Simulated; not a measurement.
# Cd4Br4, a composed functional: a self-consistent calculation at fixed positions

Program: an electronic-structure code (development build), plane waves with its own PAW datasets. The cell is disordered. It was generated, and needn't be a real material.

## Input

Lengths are in Å, energies in eV and positions fractional. Keys for the starting density, mixing and convergence are left out.

```yaml
crystal:
  lattice:
    - [6.026675, 0.375098, 0.315155]
    - [-0.189163, 7.082443, 0.060873]
    - [0.08707, -1.022403, 5.000923]
  atoms:
    - { symbol: Cd, position: [0.508516, 0.599321, 0.336948] }
    - { symbol: Cd, position: [0.191419, 0.295351, 0.045738] }
    - { symbol: Cd, position: [0.683263, 0.043512, 0.570402] }
    - { symbol: Cd, position: [0.790851, 0.473902, 0.780908] }
    - { symbol: Br, position: [0.483333, 0.93173, 0.052853] }
    - { symbol: Br, position: [0.174103, 0.071998, 0.48847] }
    - { symbol: Br, position: [0.147308, 0.755858, 0.755755] }
    - { symbol: Br, position: [0.975078, 0.715484, 0.257627] }
kpoints:
  mp_grid: { grid: [3, 3, 4], shift: [0.0, 0.0, 0.0] }
magnetization:
  spin_polarized: false
scf:
  occupations: { method: gaussian, width: 0.0543 }
  lower_state_search: "off"
hamiltonian:
  pseudopotentials: { kind: paw }
  xc: { exchange: { b88: 0.47, rpbe: 0.53 }, correlation: vwn5 }
basis:
  ecutwfc: 420
```

## Result

- Free energy: -44618.6019 eV per cell, -5577.3252 eV per atom (its zero depends on the PAW datasets)
- Energy extrapolated to zero smearing: -44618.6008 eV per cell
- Valence electrons: 108
- k-points at the start of the run: 19
- Spin: not polarised

Electrons near each atom are the smooth valence density's integral over a sphere (radii in Å: Cd 1.40, Br 1.40). The spheres may overlap, only waves up to 11 Å⁻¹ are summed, and the values aren't ionic charges.

| Atom | Electrons |
|---|---|
| Cd 1 | 18.63 |
| Cd 2 | 18.58 |
| Cd 3 | 18.56 |
| Cd 4 | 18.63 |
| Br 5 | 6.14 |
| Br 6 | 6.16 |
| Br 7 | 6.17 |
| Br 8 | 6.16 |

Long-wave Fourier components of the smooth valence density, as its integral over the cell times exp(-iG·r), in electrons:

| h k l | d, Å | Re | Im |
|---|---|---|---|
| 0 1 0 | 6.945 | -10.8 | -3.19 |
| 1 0 0 | 6.030 | -8.17 | 8.58 |
| 0 0 1 | 5.000 | -4.93 | 2.61 |
| 1 1 0 | 4.665 | -9.39 | -11.8 |
| 0 1 -1 | 4.494 | -23.7 | -15.7 |
| 1 -1 0 | 4.450 | 5.08 | 7.40 |
| 1 0 1 | 3.975 | -6.81 | -8.61 |
| 1 0 -1 | 3.734 | 34.1 | -33.0 |
| 0 1 1 | 3.728 | -5.91 | -9.16 |
| 1 -1 1 | 3.650 | 22.6 | -31.2 |
| 1 1 -1 | 3.558 | -22.0 | -8.20 |
| 0 2 0 | 3.473 | 16.5 | -10.3 |
| 1 1 1 | 3.280 | -20.1 | -12.8 |
| 0 2 -1 | 3.154 | -10.2 | 10.0 |

This state isn't known to be the ground state.
